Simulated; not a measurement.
# Si4Ir4Ca3, PBE: a self-consistent calculation at fixed positions

Program: an electronic-structure code (development build), plane waves with its own PAW datasets. The cell is strained, with displaced atoms. It was generated, and needn't be a real material.

## Input

Lengths are in Å, energies in eV and positions fractional. Keys for the starting density, mixing and convergence are left out.

```yaml
crystal:
  lattice:
    - [-3.648913, 3.656455, 3.642315]
    - [3.650348, -3.644041, 3.631336]
    - [3.644279, 3.639408, -3.629901]
  atoms:
    - { symbol: Si, position: [0.618926, 0.641099, 0.615911] }
    - { symbol: Si, position: [0.377496, 0.01879, 0.016948] }
    - { symbol: Si, position: [0.977379, 0.981154, 0.373511] }
    - { symbol: Si, position: [0.004196, 0.372947, 0.997853] }
    - { symbol: Ir, position: [0.267479, 0.257185, 0.283556] }
    - { symbol: Ir, position: [0.716113, 0.008609, 0.011807] }
    - { symbol: Ir, position: [0.996494, 0.015208, 0.748466] }
    - { symbol: Ir, position: [0.041539, 0.739614, 0.993338] }
    - { symbol: Ca, position: [0.003643, 0.491294, 0.496894] }
    - { symbol: Ca, position: [0.506943, 0.001734, 0.519403] }
    - { symbol: Ca, position: [0.51478, 0.50943, 0.009422] }
kpoints:
  mp_grid: { grid: [4, 4, 4], shift: [0.5, 0.5, 0.0] }
magnetization:
  spin_polarized: false
scf:
  occupations: { method: cold, width: 0.024 }
  lower_state_search: "off"
hamiltonian:
  pseudopotentials: { kind: paw }
  xc: pbe
basis:
  ecutwfc: 420
```

## Result

- Free energy: -55742.6698 eV per cell, -5067.5154 eV per atom (its zero depends on the PAW datasets)
- Energy extrapolated to zero smearing: -55742.6699 eV per cell
- Valence electrons: 114
- k-points at the start of the run: 32
- Spin: not polarised

Electrons near each atom are the smooth valence density's integral over a sphere (radii in Å: Si 1.40, Ir 1.40, Ca 1.40). The spheres may overlap, only waves up to 11 Å⁻¹ are summed, and the values aren't ionic charges.

| Atom | Electrons |
|---|---|
| Si 1 | 3.90 |
| Si 2 | 4.58 |
| Si 3 | 3.90 |
| Si 4 | 4.12 |
| Ir 5 | 16.43 |
| Ir 6 | 16.40 |
| Ir 7 | 16.54 |
| Ir 8 | 16.43 |
| Ca 9 | 8.60 |
| Ca 10 | 8.64 |
| Ca 11 | 8.57 |

Long-wave Fourier components of the smooth valence density, as its integral over the cell times exp(-iG·r), in electrons:

| h k l | d, Å | Re | Im |
|---|---|---|---|
| 1 -1 0 | 5.162 | 13.6 | 1.95 |
| 1 0 0 | 5.160 | 16.7 | -2.44 |
| 0 0 1 | 5.155 | 18.6 | -0.14 |
| 0 1 0 | 5.152 | 20.4 | -2.03 |
| 1 0 -1 | 5.150 | 17.2 | -2.77 |
| 0 1 -1 | 5.142 | 19.6 | 1.50 |
| 1 -1 1 | 3.648 | 3.93 | -1.66 |
| 1 -1 -1 | 3.647 | 6.23 | -0.11 |
| 1 1 -1 | 3.637 | 14.0 | -0.80 |
| 2 -1 0 | 2.981 | -12.6 | -17.8 |
| 1 0 1 | 2.979 | -7.46 | 18.1 |
| 2 -1 -1 | 2.979 | -9.53 | -20.7 |
| 0 1 1 | 2.978 | -5.98 | 20.0 |
| 1 -2 0 | 2.977 | -8.29 | 21.5 |

This state isn't known to be the ground state.
